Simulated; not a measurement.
# Cr2Se2, PBE: a self-consistent calculation at fixed positions

Program: an electronic-structure code (development build), plane waves with its own PAW datasets. The cell is a known structure type with other elements put in, at an estimated volume. It was generated, and needn't be a real material.

## Input

Lengths are in Å, energies in eV and positions fractional. Keys for the starting density, mixing and convergence are left out.

```yaml
crystal:
  lattice:
    - [1.98416961, 3.43667867, 0.0]
    - [-1.98416961, 3.43667867, 0.0]
    - [0.0, 0.0, 6.49355039]
  atoms:
    - { symbol: Cr, position: [0.3333, 0.3334, 0.0], spin: 3, spin_axis: [0.5, 0.86603, 0.0] }
    - { symbol: Cr, position: [0.6666, 0.6667, 0.5], spin: 3, spin_axis: [0.5, 0.86603, 0.0] }
    - { symbol: Se, position: [0.3333, 0.3334, 0.375] }
    - { symbol: Se, position: [0.6666, 0.6667, 0.875] }
kpoints:
  mp_grid: { grid: [5, 5, 3], shift: [0.0, 0.0, 0.5] }
magnetization:
  noncollinear: true
  spin_orbit: false
scf:
  occupations: { method: fermi_dirac }
hamiltonian:
  pseudopotentials: { kind: paw }
  xc: pbe
basis:
  ecutwfc: 420
```

## Result

The moments were held by a constraint that the input above leaves out: spin_locking {"lock_directions": true}.

- Free energy: -17694.0979 eV per cell, -4423.5245 eV per atom (its zero depends on the PAW datasets)
- Energy extrapolated to zero smearing: -17694.0548 eV per cell
- Valence electrons: 60
- k-points at the start of the run: 18
- Spin: spinor wavefunctions
- Total spin moment of the cell: about (4.0, 6.9, 0.0) μB

Electrons near each atom are the smooth valence density's integral over a sphere (radii in Å: Cr 1.40, Se 1.40). The spheres may overlap, only waves up to 11 Å⁻¹ are summed, and the values aren't ionic charges. The spin moments are the program's own, under a smooth weight round each atom that overlaps its neighbours', so an atom can show some of a neighbour's spin and they needn't add up to the total.

| Atom | Electrons | Spin moment (x, y, z), μB |
|---|---|---|
| Cr 1 | 13.27 | 1.64, 2.85, 0.00 |
| Cr 2 | 13.27 | 1.64, 2.85, 0.00 |
| Se 3 | 15.29 | 0.04, 0.06, 0.00 |
| Se 4 | 15.29 | 0.04, 0.06, 0.00 |

Long-wave Fourier components of the smooth valence density, as the integral over the cell of the density times exp(-iG·r), in electrons:

| h k l | d, Å | Re | Im |
|---|---|---|---|
| 0 1 0 | 3.437 | -22.0 | 0.01 |
| 1 0 0 | 3.437 | -22.0 | -0.01 |
| 1 1 0 | 3.437 | -22.0 | 0.00 |
| 0 0 2 | 3.247 | 19.7 | 22.9 |
| 0 1 1 | 3.038 | -13.5 | -2.90 |
| 0 1 -1 | 3.038 | 13.5 | -2.91 |
| 1 0 1 | 3.038 | -13.5 | -2.91 |
| 1 0 -1 | 3.038 | 13.5 | -2.90 |
| 1 1 1 | 3.038 | 13.5 | 2.91 |
| 1 1 -1 | 3.038 | -13.5 | 2.91 |
| 0 1 2 | 2.360 | -7.89 | -9.07 |
| 0 1 -2 | 2.360 | -7.88 | 9.08 |
| 1 0 2 | 2.360 | -7.88 | -9.08 |
| 1 0 -2 | 2.360 | -7.89 | 9.07 |
